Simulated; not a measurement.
# NVCa3, a composed functional: a self-consistent calculation at fixed positions

Program: an electronic-structure code (development build), plane waves with its own PAW datasets. The cell is a known structure type with other elements put in, at an estimated volume. It was generated, and needn't be a real material.

## Input

Lengths are in Å, energies in eV and positions fractional. Keys for the starting density, mixing and convergence are left out.

```yaml
crystal:
  lattice:
    - [4.758666, 0.0, 0.0]
    - [0.0, 4.758666, 0.0]
    - [0.0, 0.0, 4.758666]
  atoms:
    - { symbol: "N", position: [0.5, 0.5, 0.5] }
    - { symbol: V, position: [0.0, 0.0, 0.0] }
    - { symbol: Ca, position: [0.0, 0.5, 0.5] }
    - { symbol: Ca, position: [0.5, 0.0, 0.5] }
    - { symbol: Ca, position: [0.5, 0.5, 0.0] }
kpoints:
  mp_grid: { grid: [4, 4, 4], shift: [0.0, 0.0, 0.0] }
magnetization:
  spin_polarized: false
scf:
  occupations: { method: fermi_dirac }
  lower_state_search: "off"
hamiltonian:
  pseudopotentials: { kind: paw }
  xc: { exchange: { rpw86: 0.45, pbe: 0.55 }, correlation: lda }
basis:
  ecutwfc: 420
```

## Result

- Free energy: -8878.0352 eV per cell, -1775.6070 eV per atom (its zero depends on the PAW datasets)
- Energy extrapolated to zero smearing: -8877.8332 eV per cell
- Valence electrons: 48
- k-points at the start of the run: 10
- Spin: not polarised

Electrons near each atom are the smooth valence density's integral over a sphere (radii in Å: N 1.02, V 1.40, Ca 1.40). The spheres may overlap, only waves up to 11 Å⁻¹ are summed, and the values aren't ionic charges.

| Atom | Electrons |
|---|---|
| N 1 | 4.85 |
| V 2 | 11.83 |
| Ca 3 | 8.65 |
| Ca 4 | 8.65 |
| Ca 5 | 8.65 |

Long-wave Fourier components of the smooth valence density, as its integral over the cell times exp(-iG·r), in electrons:

| h k l | d, Å | Re | Im |
|---|---|---|---|
| 0 0 1 | 4.759 | -1.49 | 0.00 |
| 0 1 0 | 4.759 | -1.49 | 0.00 |
| 1 0 0 | 4.759 | -1.49 | 0.00 |
| 0 1 1 | 3.365 | 6.76 | 0.00 |
| 0 1 -1 | 3.365 | 6.76 | 0.00 |
| 1 0 1 | 3.365 | 6.76 | 0.00 |
| 1 0 -1 | 3.365 | 6.76 | 0.00 |
| 1 1 0 | 3.365 | 6.76 | 0.00 |
| 1 -1 0 | 3.365 | 6.76 | 0.00 |
| 1 1 1 | 2.747 | 20.1 | 0.00 |
| 1 1 -1 | 2.747 | 20.1 | 0.00 |
| 1 -1 1 | 2.747 | 20.1 | 0.00 |
| 1 -1 -1 | 2.747 | 20.1 | 0.00 |
| 0 0 2 | 2.379 | 23.5 | 0.00 |

This state isn't known to be the ground state.
